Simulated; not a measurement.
# Fe3NiS4, r2SCAN +U: a self-consistent calculation at fixed positions

Program: an electronic-structure code (development build), plane waves with its own PAW datasets. The cell is a known structure type with other elements put in, at an estimated volume. It was generated, and needn't be a real material.

## Input

Lengths are in Å, energies in eV and positions fractional. Keys for the starting density, mixing and convergence are left out.

```yaml
crystal:
  lattice:
    - [5.32871165, 0.0, 0.0]
    - [0.0, 5.32871165, 0.0]
    - [0.0, 0.0, 5.32871165]
  atoms:
    - { symbol: Fe, position: [0.5, 0.0, 0.0], spin: 4.0 }
    - { symbol: Fe, position: [0.0, 0.5, 0.0], spin: -4.0 }
    - { symbol: Fe, position: [0.0, 0.0, 0.5], spin: 4.0 }
    - { symbol: Ni, position: [0.0, 0.0, 0.0], spin: -2.0 }
    - { symbol: S, position: [0.2426, 0.2426, 0.2426] }
    - { symbol: S, position: [0.2426, 0.7574, 0.7574] }
    - { symbol: S, position: [0.7574, 0.7574, 0.2426] }
    - { symbol: S, position: [0.7574, 0.2426, 0.7574] }
kpoints:
  mp_grid: { grid: [4, 4, 4], shift: [0.0, 0.0, 0.0] }
magnetization:
  spin_polarized: true
scf:
  occupations: { method: cold, width: 0.0112 }
hamiltonian:
  pseudopotentials: { kind: paw }
  xc: r2scan
  hubbard:
    projectors: all-electron-ortho-atomic
    sites:
      - { species: Fe, l: d, u: 2.94, j: 0.74 }
      - { species: Ni, l: d, u: 3.41, j: 0.97 }
basis:
  ecutwfc: 500
```

## Result

- Free energy: -22926.3134 eV per cell, -2865.7892 eV per atom (its zero depends on the PAW datasets)
- Energy extrapolated to zero smearing: -22926.3134 eV per cell
- Valence electrons: 90
- k-points at the start of the run: 36 (the crystal's symmetry wasn't imposed)
- Spin: collinear
- Total spin moment of the cell: about 4.0 μB

Electrons near each atom are the smooth valence density's integral over a sphere (radii in Å: Fe 1.40, Ni 1.38, S 1.32). The spheres may overlap, only waves up to 11 Å⁻¹ are summed, and the values aren't ionic charges. The spin moments are the program's own, from other spheres that don't overlap.

| Atom | Electrons | Spin moment, μB |
|---|---|---|
| Fe 1 | 15.67 | 3.21 |
| Fe 2 | 15.58 | -3.48 |
| Fe 3 | 15.64 | 3.35 |
| Ni 4 | 18.28 | 0.54 |
| S 5 | 5.58 | 0.02 |
| S 6 | 5.58 | 0.02 |
| S 7 | 5.58 | 0.02 |
| S 8 | 5.58 | 0.02 |

Long-wave Fourier components of the smooth valence density, as its integral over the cell times exp(-iG·r), in electrons:

| h k l | d, Å | Re | Im |
|---|---|---|---|
| 0 0 1 | 5.329 | 31.2 | 0.00 |
| 0 1 0 | 5.329 | 31.2 | 0.00 |
| 1 0 0 | 5.329 | 31.1 | 0.00 |
| 0 1 1 | 3.768 | 2.48 | 0.00 |
| 0 1 -1 | 3.768 | 2.48 | 0.00 |
| 1 0 1 | 3.768 | 2.30 | 0.00 |
| 1 0 -1 | 3.768 | 2.30 | 0.00 |
| 1 1 0 | 3.768 | 2.43 | 0.00 |
| 1 -1 0 | 3.768 | 2.43 | 0.00 |
| 1 1 1 | 3.076 | -20.6 | 11.0 |
| 1 1 -1 | 3.076 | -20.6 | -11.0 |
| 1 -1 1 | 3.076 | -20.6 | -11.0 |
| 1 -1 -1 | 3.076 | -20.6 | 11.0 |
| 0 0 2 | 2.664 | 36.1 | 0.00 |

This state isn't known to be the ground state.
